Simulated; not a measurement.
# Bi2Ti2P2S10, r2SCAN: a self-consistent calculation at fixed positions

Program: an electronic-structure code (development build), plane waves with its own PAW datasets. The cell is a known structure type with other elements put in, at an estimated volume. It was generated, and needn't be a real material.

## Input

Lengths are in Å, energies in eV and positions fractional. Keys for the starting density, mixing and convergence are left out.

```yaml
crystal:
  lattice:
    - [6.251229, 0.0, 0.0]
    - [-0.237492, 7.062262, 0.0]
    - [-1.201033, -2.571676, 8.588775]
  atoms:
    - { symbol: Bi, position: [0.27458, 0.31594, 0.5471] }
    - { symbol: Bi, position: [0.72542, 0.68406, 0.4529] }
    - { symbol: Ti, position: [0.5022, 0.2762, 0.0009] }
    - { symbol: Ti, position: [0.4978, 0.7238, 0.9991] }
    - { symbol: P, position: [0.723, 0.1032, 0.2715] }
    - { symbol: P, position: [0.277, 0.8968, 0.7285] }
    - { symbol: S, position: [0.3971, 0.0609, 0.1752] }
    - { symbol: S, position: [0.6029, 0.9391, 0.8248] }
    - { symbol: S, position: [0.333, 0.5428, 0.1337] }
    - { symbol: S, position: [0.667, 0.4572, 0.8663] }
    - { symbol: S, position: [0.8451, 0.3081, 0.1759] }
    - { symbol: S, position: [0.1549, 0.6919, 0.8241] }
    - { symbol: S, position: [0.1579, 0.1655, 0.8291] }
    - { symbol: S, position: [0.8421, 0.8345, 0.1709] }
    - { symbol: S, position: [0.7732, 0.185, 0.5029] }
    - { symbol: S, position: [0.2268, 0.815, 0.4971] }
kpoints:
  mp_grid: { grid: [3, 3, 2], shift: [0.0, 0.5, 0.5] }
magnetization:
  spin_polarized: false
scf:
  occupations: { method: fermi_dirac }
  lower_state_search: "off"
hamiltonian:
  pseudopotentials: { kind: paw }
  xc: r2scan
basis:
  ecutwfc: 500
```

## Result

- Free energy: -40416.2404 eV per cell, -2526.0150 eV per atom (its zero depends on the PAW datasets)
- Energy extrapolated to zero smearing: -40416.0852 eV per cell
- Valence electrons: 124
- k-points at the start of the run: 9
- Spin: not polarised

Electrons near each atom are the smooth valence density's integral over a sphere (radii in Å: Bi 1.40, Ti 1.40, P 1.39, S 1.32). The spheres may overlap, only waves up to 11 Å⁻¹ are summed, and the values aren't ionic charges.

| Atom | Electrons |
|---|---|
| Bi 1 | 12.52 |
| Bi 2 | 12.52 |
| Ti 3 | 11.06 |
| Ti 4 | 11.06 |
| P 5 | 5.61 |
| P 6 | 5.61 |
| S 7 | 5.46 |
| S 8 | 5.46 |
| S 9 | 5.38 |
| S 10 | 5.38 |
| S 11 | 5.45 |
| S 12 | 5.45 |
| S 13 | 5.44 |
| S 14 | 5.44 |
| S 15 | 5.40 |
| S 16 | 5.40 |

Long-wave Fourier components of the smooth valence density, as its integral over the cell times exp(-iG·r), in electrons:

| h k l | d, Å | Re | Im |
|---|---|---|---|
| 0 0 1 | 8.589 | 6.41 | 0.00 |
| 0 1 0 | 6.766 | -2.39 | 0.00 |
| 0 1 -1 | 6.258 | -0.10 | 0.00 |
| 1 0 0 | 6.179 | -26.2 | 0.00 |
| 1 0 -1 | 5.410 | -35.3 | 0.00 |
| 1 -1 0 | 4.741 | 10.5 | 0.00 |
| 0 1 1 | 4.700 | 0.47 | 0.00 |
| 1 0 1 | 4.697 | -3.52 | 0.00 |
| 1 1 -1 | 4.486 | 8.21 | 0.00 |
| 1 1 0 | 4.402 | -4.95 | 0.00 |
| 1 -1 1 | 4.313 | -6.21 | 0.00 |
| 0 0 2 | 4.294 | 23.2 | 0.00 |
| 0 1 -2 | 4.213 | -4.35 | 0.00 |
| 1 -1 -1 | 4.005 | -12.0 | 0.00 |

This state isn't known to be the ground state.
